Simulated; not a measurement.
# SrO6GeTe, LDA: a self-consistent calculation at fixed positions

Program: an electronic-structure code (development build), plane waves with its own PAW datasets. The cell matches entry 1522217 of the Crystallography Open Database, at 1.041 times its volume per atom.

## Input

Lengths are in Å, energies in eV and positions fractional. Keys for the starting density, mixing and convergence are left out.

```yaml
crystal:
  lattice:
    - [5.1332595, 0.0, 0.0]
    - [-2.56662975, 4.44553288, 0.0]
    - [0.0, 0.0, 5.47605373]
  atoms:
    - { symbol: Sr, position: [0.0, 0.0, 0.0] }
    - { symbol: O, position: [0.38, 0.005, 0.3111] }
    - { symbol: O, position: [0.995, 0.375, 0.3111] }
    - { symbol: O, position: [0.625, 0.62, 0.3111] }
    - { symbol: O, position: [0.995, 0.62, 0.6889] }
    - { symbol: O, position: [0.625, 0.005, 0.6889] }
    - { symbol: O, position: [0.38, 0.375, 0.6889] }
    - { symbol: Ge, position: [0.6667, 0.3333, 0.5] }
    - { symbol: Te, position: [0.3333, 0.6667, 0.5] }
kpoints:
  mp_grid: { grid: [4, 4, 4], shift: [0.0, 0.0, 0.5] }
magnetization:
  spin_polarized: false
scf:
  occupations: { method: gaussian, width: 0.0292 }
  lower_state_search: "off"
hamiltonian:
  pseudopotentials: { kind: paw }
  xc: lda
basis:
  ecutwfc: 420
```

## Result

- Free energy: -17820.2562 eV per cell, -1980.0285 eV per atom (its zero depends on the PAW datasets)
- Energy extrapolated to zero smearing: -17820.2562 eV per cell
- Valence electrons: 76
- k-points at the start of the run: 20
- Spin: not polarised

Electrons near each atom are the smooth valence density's integral over a sphere (radii in Å: Sr 1.40, O 0.95, Ge 1.40, Te 1.40). The spheres may overlap, only waves up to 11 Å⁻¹ are summed, and the values aren't ionic charges.

| Atom | Electrons |
|---|---|
| Sr 1 | 8.00 |
| O 2 | 5.75 |
| O 3 | 5.75 |
| O 4 | 5.75 |
| O 5 | 5.75 |
| O 6 | 5.75 |
| O 7 | 5.75 |
| Ge 8 | 14.54 |
| Te 9 | 15.36 |

Long-wave Fourier components of the smooth valence density, as its integral over the cell times exp(-iG·r), in electrons:

| h k l | d, Å | Re | Im |
|---|---|---|---|
| 0 0 1 | 5.476 | -30.0 | 0.00 |
| 1 -1 0 | 4.446 | -9.50 | -0.12 |
| 0 1 0 | 4.446 | -9.49 | -0.12 |
| 1 0 0 | 4.446 | -9.49 | 0.12 |
| 1 -1 1 | 3.451 | 17.1 | 0.21 |
| 1 -1 -1 | 3.451 | 17.1 | 0.21 |
| 0 1 1 | 3.451 | 17.1 | 0.21 |
| 0 1 -1 | 3.451 | 17.1 | 0.21 |
| 1 0 1 | 3.451 | 17.1 | -0.21 |
| 1 0 -1 | 3.451 | 17.1 | -0.21 |
| 0 0 2 | 2.738 | 3.53 | 0.00 |
| 1 -2 0 | 2.567 | 9.20 | 0.00 |
| 2 -1 0 | 2.567 | 9.20 | 0.00 |
| 1 1 0 | 2.567 | 9.20 | 0.00 |

This state isn't known to be the ground state.
